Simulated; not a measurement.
# TeClPb2, PBE: a self-consistent calculation at fixed positions

Program: an electronic-structure code (development build), plane waves with its own PAW datasets. The cell is a known structure type with other elements put in, then strained and with its atoms displaced. It was generated, and needn't be a real material.

## Input

Lengths are in Å, energies in eV and positions fractional. Keys for the starting density, mixing and convergence are left out.

```yaml
crystal:
  lattice:
    - [2.303141, 4.234579, -0.021027]
    - [-2.461035, 4.32574, -0.020765]
    - [-2.408833, 1.432855, 7.833257]
  atoms:
    - { symbol: Te, position: [0.529785, 0.936617, 0.514476] }
    - { symbol: Cl, position: [0.06571, 0.935371, 0.070254] }
    - { symbol: Pb, position: [0.238835, 0.464609, 0.775972] }
    - { symbol: Pb, position: [0.753116, 0.478598, 0.247667] }
kpoints:
  mp_grid: { grid: [5, 5, 3], shift: [0.0, 0.0, 0.5] }
magnetization:
  spin_polarized: false
scf:
  occupations: { method: fermi_dirac }
  lower_state_search: "off"
hamiltonian:
  pseudopotentials: { kind: paw }
  xc: pbe
basis:
  ecutwfc: 420
```

## Result

- Free energy: -31873.6608 eV per cell, -7968.4152 eV per atom (its zero depends on the PAW datasets)
- Energy extrapolated to zero smearing: -31873.6181 eV per cell
- Valence electrons: 51
- k-points at the start of the run: 38
- Spin: not polarised

Electrons near each atom are the smooth valence density's integral over a sphere (radii in Å: Te 1.40, Cl 1.28, Pb 1.40). The spheres may overlap, only waves up to 11 Å⁻¹ are summed, and the values aren't ionic charges.

| Atom | Electrons |
|---|---|
| Te 1 | 13.99 |
| Cl 2 | 6.13 |
| Pb 3 | 11.77 |
| Pb 4 | 11.77 |

Long-wave Fourier components of the smooth valence density, as its integral over the cell times exp(-iG·r), in electrons:

| h k l | d, Å | Re | Im |
|---|---|---|---|
| 0 0 1 | 7.840 | -6.65 | -1.55 |
| 1 1 0 | 4.216 | -8.36 | -2.87 |
| 0 1 1 | 4.159 | -7.20 | -3.85 |
| 1 0 0 | 4.032 | -6.14 | 0.26 |
| 1 1 1 | 4.007 | -2.85 | -3.13 |
| 0 1 0 | 3.985 | -3.41 | 3.05 |
| 0 0 2 | 3.920 | -3.81 | -3.01 |
| 1 0 -1 | 3.874 | -2.16 | -2.76 |
| 1 1 -1 | 3.476 | 29.9 | 9.49 |
| 0 1 2 | 3.426 | 30.5 | 0.82 |
| 1 0 1 | 3.353 | 29.0 | -6.73 |
| 0 1 -1 | 3.152 | -8.13 | -2.30 |
| 1 1 2 | 3.149 | -8.78 | -3.27 |
| 1 0 -2 | 3.097 | -9.66 | 1.13 |

This state isn't known to be the ground state.
